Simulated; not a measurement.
# OLi2, a composed functional: a self-consistent calculation at fixed positions

Program: an electronic-structure code (development build), plane waves with its own PAW datasets. The cell matches entry 4311895 of the Crystallography Open Database, at 0.967 times its volume per atom.

## Input

Lengths are in Å, energies in eV and positions fractional. Keys for the starting density, mixing and convergence are left out.

```yaml
crystal:
  lattice:
    - [0.0, 2.28805264, 2.28805264]
    - [2.28805264, 0.0, 2.28805264]
    - [2.28805264, 2.28805264, 0.0]
  atoms:
    - { symbol: O, position: [0.0, 0.0, 0.0] }
    - { symbol: Li, position: [0.25, 0.25, 0.25] }
    - { symbol: Li, position: [0.75, 0.75, 0.75] }
kpoints:
  mp_grid: { grid: [7, 7, 7], shift: [0.0, 0.0, 0.0] }
magnetization:
  spin_polarized: false
scf:
  occupations: { method: gaussian, width: 0.0331 }
  lower_state_search: "off"
hamiltonian:
  pseudopotentials: { kind: paw }
  xc: { exchange: r2scan, correlation: pbe }
basis:
  ecutwfc: 500
```

## Result

- Free energy: -982.2762 eV per cell, -327.4254 eV per atom (its zero depends on the PAW datasets)
- Energy extrapolated to zero smearing: -982.2762 eV per cell
- Valence electrons: 12
- k-points at the start of the run: 20
- Spin: not polarised

Electrons near each atom are the smooth valence density's integral over a sphere (radii in Å: O 0.95, Li 1.40). The spheres may overlap, only waves up to 11 Å⁻¹ are summed, and the values aren't ionic charges.

| Atom | Electrons |
|---|---|
| O 1 | 5.77 |
| Li 2 | 3.83 |
| Li 3 | 3.83 |

Long-wave Fourier components of the smooth valence density, as its integral over the cell times exp(-iG·r), in electrons:

| h k l | d, Å | Re | Im |
|---|---|---|---|
| 0 0 1 | 2.642 | 4.24 | 0.00 |
| 0 1 0 | 2.642 | 4.24 | 0.00 |
| 1 0 0 | 2.642 | 4.24 | 0.00 |
| 1 1 1 | 2.642 | 4.24 | 0.00 |
| 0 1 1 | 2.288 | 0.35 | 0.00 |
| 1 0 1 | 2.288 | 0.35 | 0.00 |
| 1 1 0 | 2.288 | 0.35 | 0.00 |
| 0 1 -1 | 1.618 | 4.68 | 0.00 |
| 1 0 -1 | 1.618 | 4.68 | 0.00 |
| 1 1 2 | 1.618 | 4.68 | 0.00 |
| 1 2 1 | 1.618 | 4.68 | 0.00 |
| 1 -1 0 | 1.618 | 4.68 | 0.00 |
| 2 1 1 | 1.618 | 4.68 | 0.00 |
| 0 1 2 | 1.380 | 1.39 | 0.00 |

This state isn't known to be the ground state.
